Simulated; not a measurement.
# ZnF6Sn, PBE: a self-consistent calculation at fixed positions

Program: an electronic-structure code (development build), plane waves with its own PAW datasets. The cell matches entry 1537433 of the Crystallography Open Database, at 0.999 times its volume per atom.

## Input

Lengths are in Å, energies in eV and positions fractional. Keys for the starting density, mixing and convergence are left out.

```yaml
crystal:
  lattice:
    - [5.214551, 0.0, 0.0]
    - [-2.607275, 4.515935, 0.0]
    - [-2.607275, 1.505312, 4.599052]
  atoms:
    - { symbol: Zn, position: [0.5, 0.5, 0.5] }
    - { symbol: F, position: [0.421, 0.981, 0.249] }
    - { symbol: F, position: [0.019, 0.191, 0.249] }
    - { symbol: F, position: [0.809, 0.579, 0.249] }
    - { symbol: F, position: [0.579, 0.019, 0.751] }
    - { symbol: F, position: [0.981, 0.809, 0.751] }
    - { symbol: F, position: [0.191, 0.421, 0.751] }
    - { symbol: Sn, position: [0.0, 0.0, 0.0] }
kpoints:
  mp_grid: { grid: [4, 4, 4], shift: [0.0, 0.0, 0.5] }
magnetization:
  spin_polarized: false
scf:
  occupations: { method: fermi_dirac }
  lower_state_search: "off"
hamiltonian:
  pseudopotentials: { kind: paw }
  xc: pbe
basis:
  ecutwfc: 420
```

## Result

- Free energy: -14194.1248 eV per cell, -1774.2656 eV per atom (its zero depends on the PAW datasets)
- Energy extrapolated to zero smearing: -14194.1248 eV per cell
- Valence electrons: 68
- k-points at the start of the run: 12
- Spin: not polarised

Electrons near each atom are the smooth valence density's integral over a sphere (radii in Å: Zn 1.40, F 0.96, Sn 1.40). The spheres may overlap, only waves up to 11 Å⁻¹ are summed, and the values aren't ionic charges.

| Atom | Electrons |
|---|---|
| Zn 1 | 10.47 |
| F 2 | 6.69 |
| F 3 | 6.69 |
| F 4 | 6.69 |
| F 5 | 6.69 |
| F 6 | 6.69 |
| F 7 | 6.69 |
| Sn 8 | 12.88 |

Long-wave Fourier components of the smooth valence density, as its integral over the cell times exp(-iG·r), in electrons:

| h k l | d, Å | Re | Im |
|---|---|---|---|
| 0 0 1 | 4.599 | 0.87 | 0.00 |
| 1 0 0 | 4.292 | 6.49 | 0.00 |
| 0 1 0 | 4.292 | 6.49 | 0.00 |
| 1 -1 -1 | 4.292 | 6.49 | 0.00 |
| 1 0 -1 | 3.778 | 14.4 | 0.00 |
| 1 -1 0 | 3.778 | 14.4 | 0.00 |
| 0 1 1 | 3.778 | 14.4 | 0.00 |
| 1 0 1 | 2.741 | 18.9 | 0.00 |
| 1 -1 -2 | 2.741 | 18.9 | 0.00 |
| 0 1 -1 | 2.741 | 18.9 | 0.00 |
| 2 -1 -1 | 2.607 | 1.48 | 0.00 |
| 1 1 0 | 2.607 | 1.48 | 0.00 |
| 1 -2 -1 | 2.607 | 1.48 | 0.00 |
| 0 1 2 | 2.355 | -5.36 | 0.00 |

This state isn't known to be the ground state.
